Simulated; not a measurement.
# FZn, PBE: a self-consistent calculation at fixed positions

Program: an electronic-structure code (development build), plane waves with its own PAW datasets. The system is an isolated atom, molecule or cluster in a periodic box.

## Input

Lengths are in Å, energies in eV and positions fractional. Keys for the starting density, mixing and convergence are left out.

```yaml
crystal:
  lattice:
    - [11.999704, 0.0, 0.0]
    - [0.0, 9.284468, 0.0]
    - [0.0, 0.0, 9.744409]
  atoms:
    - { symbol: F, position: [0.367286, 0.100328, 0.429249] }
    - { symbol: Zn, position: [0.475372, 0.177581, 0.472321] }
kpoints:
  mp_grid: { grid: [1, 1, 1], shift: [0.0, 0.0, 0.0] }
magnetization:
  spin_polarized: false
scf:
  occupations: { method: fermi_dirac }
  lower_state_search: "off"
hamiltonian:
  pseudopotentials: { kind: paw }
  xc: pbe
basis:
  ecutwfc: 420
```

## Result

- Free energy: -4124.3546 eV per cell, -2062.1773 eV per atom (its zero depends on the PAW datasets)
- Energy extrapolated to zero smearing: -4124.2853 eV per cell
- Valence electrons: 19
- k-points at the start of the run: 1
- Spin: not polarised

Electrons near each atom are the smooth valence density's integral over a sphere (radii in Å: F 0.96, Zn 1.40). The spheres may overlap, only waves up to 11 Å⁻¹ are summed, and the values aren't ionic charges.

| Atom | Electrons |
|---|---|
| F 1 | 6.84 |
| Zn 2 | 12.42 |

Long-wave Fourier components of the smooth valence density, as its integral over the cell times exp(-iG·r), in electrons:

| h k l | d, Å | Re | Im |
|---|---|---|---|
| 1 0 0 | 12.000 | -16.0 | -7.00 |
| 0 0 1 | 9.744 | -17.5 | -4.98 |
| 0 1 0 | 9.284 | 10.6 | -14.2 |
| 1 0 1 | 7.564 | 12.4 | 10.1 |
| 1 0 -1 | 7.564 | 17.4 | 2.41 |
| 1 1 0 | 7.343 | -12.9 | 7.52 |
| 1 -1 0 | 7.343 | -3.98 | -17.3 |
| 0 1 1 | 6.722 | -13.1 | 9.99 |
| 0 1 -1 | 6.722 | -6.25 | 16.4 |
| 2 0 0 | 6.000 | 9.36 | 9.85 |
| 1 1 1 | 5.864 | 12.7 | -3.37 |
| 1 1 -1 | 5.864 | 10.9 | -11.1 |
| 1 -1 1 | 5.864 | -0.89 | 16.8 |
| 1 -1 -1 | 5.864 | 8.34 | 15.1 |

This state isn't known to be the ground state.
